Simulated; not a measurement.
# CSeH2, r2SCAN: a self-consistent calculation at fixed positions

Program: an electronic-structure code (development build), plane waves with its own PAW datasets. The system is an isolated atom, molecule or cluster in a periodic box.

## Input

Lengths are in Å, energies in eV and positions fractional. Keys for the starting density, mixing and convergence are left out.

```yaml
crystal:
  lattice:
    - [9.641947, 0.0, 0.0]
    - [0.0, 10.495869, 0.0]
    - [0.0, 0.0, 10.306261]
  atoms:
    - { symbol: C, position: [0.505956676, 0.533257739, 0.508818322] }
    - { symbol: Se, position: [0.516494209, 0.399701632, 0.592944909] }
    - { symbol: H, position: [0.564899518, 0.535907352, 0.407055091] }
    - { symbol: H, position: [0.435100482, 0.600298368, 0.530674175] }
kpoints:
  mp_grid: { grid: [1, 1, 1], shift: [0.0, 0.0, 0.0] }
magnetization:
  spin_polarized: false
scf:
  occupations: { method: fermi_dirac }
  lower_state_search: "off"
hamiltonian:
  pseudopotentials: { kind: paw }
  xc: r2scan
basis:
  ecutwfc: 500
```

## Result

- Free energy: -5759.5549 eV per cell, -1439.8887 eV per atom (its zero depends on the PAW datasets)
- Energy extrapolated to zero smearing: -5759.5548 eV per cell
- Valence electrons: 22
- k-points at the start of the run: 1
- Spin: not polarised

Electrons near each atom are the smooth valence density's integral over a sphere (radii in Å: C 1.06, Se 1.40, H 0.66). The spheres may overlap, only waves up to 11 Å⁻¹ are summed, and the values aren't ionic charges.

| Atom | Electrons |
|---|---|
| C 1 | 4.39 |
| Se 2 | 15.46 |
| H 3 | 0.76 |
| H 4 | 0.99 |

Long-wave Fourier components of the smooth valence density, as its integral over the cell times exp(-iG·r), in electrons:

| h k l | d, Å | Re | Im |
|---|---|---|---|
| 0 1 0 | 10.496 | -17.9 | -7.62 |
| 0 0 1 | 10.306 | -18.4 | 8.42 |
| 1 0 0 | 9.642 | -20.7 | 1.75 |
| 0 1 1 | 7.354 | 19.8 | -0.61 |
| 0 1 -1 | 7.354 | 10.2 | 12.5 |
| 1 1 0 | 7.101 | 17.9 | 5.89 |
| 1 -1 0 | 7.101 | 15.9 | -8.68 |
| 1 0 1 | 7.041 | 16.8 | -9.45 |
| 1 0 -1 | 7.041 | 17.9 | 6.60 |
| 1 1 1 | 5.847 | -19.2 | 2.24 |
| 1 1 -1 | 5.847 | -10.9 | -11.3 |
| 1 -1 1 | 5.847 | -8.35 | 12.5 |
| 1 -1 -1 | 5.847 | -18.3 | 1.10 |
| 0 2 0 | 5.248 | 8.31 | 10.8 |

This state isn't known to be the ground state.
